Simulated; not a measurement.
# TbTe, PBE0: a self-consistent calculation at fixed positions

Program: an electronic-structure code (development build), plane waves with its own PAW datasets. The cell is a known structure type with other elements put in, at an estimated volume. It was generated, and needn't be a real material.

## Input

Lengths are in Å, energies in eV and positions fractional. Keys for the starting density, mixing and convergence are left out.

```yaml
crystal:
  lattice:
    - [0.0, 3.030187, 3.030187]
    - [3.030187, 0.0, 3.030187]
    - [3.030187, 3.030187, 0.0]
  atoms:
    - { symbol: Tb, position: [0.5, 0.5, 0.5] }
    - { symbol: Te, position: [0.0, 0.0, 0.0] }
kpoints:
  mp_grid: { grid: [3, 3, 3], shift: [0, 0, 0] }
magnetization:
  spin_polarized: false
scf:
  occupations: { method: fermi_dirac }
hamiltonian:
  pseudopotentials: { kind: paw }
  xc: pbe0
basis:
  ecutwfc: 420
```

## Result

The hybrid ran on the mesh above. Its free energy and density were then corrected to a 5×5×5 mesh, by adding the change that a PBE run showed between the two meshes.

- Free energy: -16923.3204 eV per cell, -8461.6602 eV per atom (its zero depends on the PAW datasets)
- Valence electrons: 35
- Spin: not polarised

Electrons near each atom are the smooth valence density's integral over a sphere (radii in Å: Tb 1.40, Te 1.40). The spheres may overlap, only waves up to 11 Å⁻¹ are summed, and the values aren't ionic charges.

| Atom | Electrons |
|---|---|
| Tb 1 | 16.81 |
| Te 2 | 14.37 |

Long-wave Fourier components of the smooth valence density, as its integral over the cell times exp(-iG·r), in electrons:

| h k l | d, Å | Re | Im |
|---|---|---|---|
| 0 0 1 | 3.499 | -2.20 | 0.00 |
| 0 1 0 | 3.499 | -2.17 | 0.00 |
| 1 0 0 | 3.499 | -2.19 | 0.00 |
| 1 1 1 | 3.499 | -2.19 | 0.00 |
| 0 1 1 | 3.030 | 21.1 | 0.00 |
| 1 0 1 | 3.030 | 21.1 | 0.00 |
| 1 1 0 | 3.030 | 21.1 | 0.00 |
| 0 1 -1 | 2.143 | 14.9 | 0.00 |
| 1 0 -1 | 2.143 | 14.9 | 0.00 |
| 1 1 2 | 2.143 | 14.9 | 0.00 |
| 1 2 1 | 2.143 | 14.9 | 0.00 |
| 1 -1 0 | 2.143 | 14.9 | 0.00 |
| 2 1 1 | 2.143 | 14.9 | 0.00 |
| 0 1 2 | 1.827 | -1.55 | 0.00 |

A later search on this cell and these settings reached a state 48 meV per atom lower, so the state above isn't the ground state.
